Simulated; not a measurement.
# Te4Zr4, a composed functional: a self-consistent calculation at fixed positions

Program: an electronic-structure code (development build), plane waves with its own PAW datasets. The cell is a crystal's, with a point defect. It was generated, and needn't be a real material.

## Input

Lengths are in Å, energies in eV and positions fractional. Keys for the starting density, mixing and convergence are left out.

```yaml
crystal:
  lattice:
    - [5.831283, 3.364951, -0.002022]
    - [-3.880339, 6.717462, -0.01837]
    - [0.003676, -0.008763, 3.977824]
  atoms:
    - { symbol: Te, position: [0.162379, 0.24839, 0.504149] }
    - { symbol: Zr, position: [0.180229, 0.75283, 0.522547] }
    - { symbol: Zr, position: [0.667941, 0.004637, 0.50316] }
    - { symbol: Zr, position: [0.671468, 0.506478, 0.50055] }
    - { symbol: Te, position: [0.005089, 0.999318, 0.99054] }
    - { symbol: Zr, position: [0.998267, 0.514719, 0.999245] }
    - { symbol: Te, position: [0.503593, 0.758618, 0.995364] }
    - { symbol: Te, position: [0.506592, 0.246219, 0.00563] }
kpoints:
  mp_grid: { grid: [3, 3, 5], shift: [0.0, 0.0, 0.0] }
magnetization:
  spin_polarized: false
scf:
  occupations: { method: gaussian, width: 0.0305 }
  lower_state_search: "off"
hamiltonian:
  pseudopotentials: { kind: paw }
  xc:
    exchange: { pbe: { weight: 1.0, kappa: 1.114, mu: 0.1086 } }
    correlation: lyp
basis:
  ecutwfc: 420
```

## Result

- Free energy: -43940.8249 eV per cell, -5492.6031 eV per atom (its zero depends on the PAW datasets)
- Energy extrapolated to zero smearing: -43940.8236 eV per cell
- Valence electrons: 112
- k-points at the start of the run: 23
- Spin: not polarised

Electrons near each atom are the smooth valence density's integral over a sphere (radii in Å: Te 1.40, Zr 1.40). The spheres may overlap, only waves up to 11 Å⁻¹ are summed, and the values aren't ionic charges.

| Atom | Electrons |
|---|---|
| Te 1 | 14.15 |
| Zr 2 | 10.06 |
| Zr 3 | 9.96 |
| Zr 4 | 10.02 |
| Te 5 | 14.24 |
| Zr 6 | 10.09 |
| Te 7 | 14.28 |
| Te 8 | 14.24 |

Long-wave Fourier components of the smooth valence density, as the integral over the cell of the density times exp(-iG·r), in electrons:

| h k l | d, Å | Re | Im |
|---|---|---|---|
| 0 1 0 | 7.758 | 5.40 | -2.80 |
| 1 0 0 | 6.732 | -1.95 | -2.86 |
| 1 -1 0 | 5.086 | 5.48 | 1.09 |
| 1 1 0 | 5.083 | 0.12 | -2.86 |
| 0 0 1 | 3.978 | 7.69 | 2.27 |
| 0 2 0 | 3.879 | -7.55 | -1.66 |
| 0 1 -1 | 3.546 | 5.84 | 3.58 |
| 0 1 1 | 3.533 | 2.95 | 5.06 |
| 1 0 -1 | 3.426 | -6.54 | 2.30 |
| 1 0 1 | 3.424 | -4.54 | 4.72 |
| 2 0 0 | 3.366 | 21.5 | -27.4 |
| 1 -2 0 | 3.362 | 21.9 | 26.9 |
| 1 2 0 | 3.360 | 23.6 | 24.2 |
| 1 1 -1 | 3.138 | 5.63 | 1.98 |

This state isn't known to be the ground state.
